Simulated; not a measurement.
# Sr2Cl2Be2, LDA: a self-consistent calculation at fixed positions

Program: an electronic-structure code (development build), plane waves with its own PAW datasets. The cell is a known structure type with other elements put in, at an estimated volume. It was generated, and needn't be a real material.

## Input

Lengths are in Å, energies in eV and positions fractional. Keys for the starting density, mixing and convergence are left out.

```yaml
crystal:
  lattice:
    - [4.087531, 0.0, 0.0]
    - [0.0, 4.087531, 0.0]
    - [0.0, 0.0, 6.931378]
  atoms:
    - { symbol: Sr, position: [0.25, 0.25, 0.204] }
    - { symbol: Sr, position: [0.75, 0.75, 0.796] }
    - { symbol: Cl, position: [0.25, 0.25, 0.6478] }
    - { symbol: Cl, position: [0.75, 0.75, 0.3522] }
    - { symbol: Be, position: [0.75, 0.25, 0.0] }
    - { symbol: Be, position: [0.25, 0.75, 0.0] }
kpoints:
  mp_grid: { grid: [5, 5, 3], shift: [0.5, 0.5, 0.5] }
magnetization:
  spin_polarized: false
scf:
  occupations: { method: fermi_dirac }
  lower_state_search: "off"
hamiltonian:
  pseudopotentials: { kind: paw }
  xc: lda
basis:
  ecutwfc: 420
```

## Result

- Free energy: -9152.6547 eV per cell, -1525.4424 eV per atom (its zero depends on the PAW datasets)
- Energy extrapolated to zero smearing: -9152.5993 eV per cell
- Valence electrons: 38
- k-points at the start of the run: 12
- Spin: not polarised

Electrons near each atom are the smooth valence density's integral over a sphere (radii in Å: Sr 1.40, Cl 1.28, Be 1.31). The spheres may overlap, only waves up to 11 Å⁻¹ are summed, and the values aren't ionic charges.

| Atom | Electrons |
|---|---|
| Sr 1 | 8.34 |
| Sr 2 | 8.34 |
| Cl 3 | 6.18 |
| Cl 4 | 6.18 |
| Be 5 | 1.85 |
| Be 6 | 1.85 |

Long-wave Fourier components of the smooth valence density, as its integral over the cell times exp(-iG·r), in electrons:

| h k l | d, Å | Re | Im |
|---|---|---|---|
| 0 0 1 | 6.931 | 0.68 | 0.00 |
| 0 1 1 | 3.521 | -3.76 | 0.00 |
| 0 1 -1 | 3.521 | 3.76 | 0.00 |
| 1 0 1 | 3.521 | -3.76 | 0.00 |
| 1 0 -1 | 3.521 | 3.76 | 0.00 |
| 0 0 2 | 3.466 | -9.55 | 0.00 |
| 1 1 0 | 2.890 | -14.7 | 0.00 |
| 1 -1 0 | 2.890 | 14.7 | 0.00 |
| 1 1 1 | 2.668 | 1.90 | 0.00 |
| 1 1 -1 | 2.668 | 1.90 | 0.00 |
| 1 -1 1 | 2.668 | -1.90 | 0.00 |
| 1 -1 -1 | 2.668 | -1.90 | 0.00 |
| 0 1 2 | 2.643 | -9.69 | 0.00 |
| 0 1 -2 | 2.643 | 9.69 | 0.00 |

This state isn't known to be the ground state.
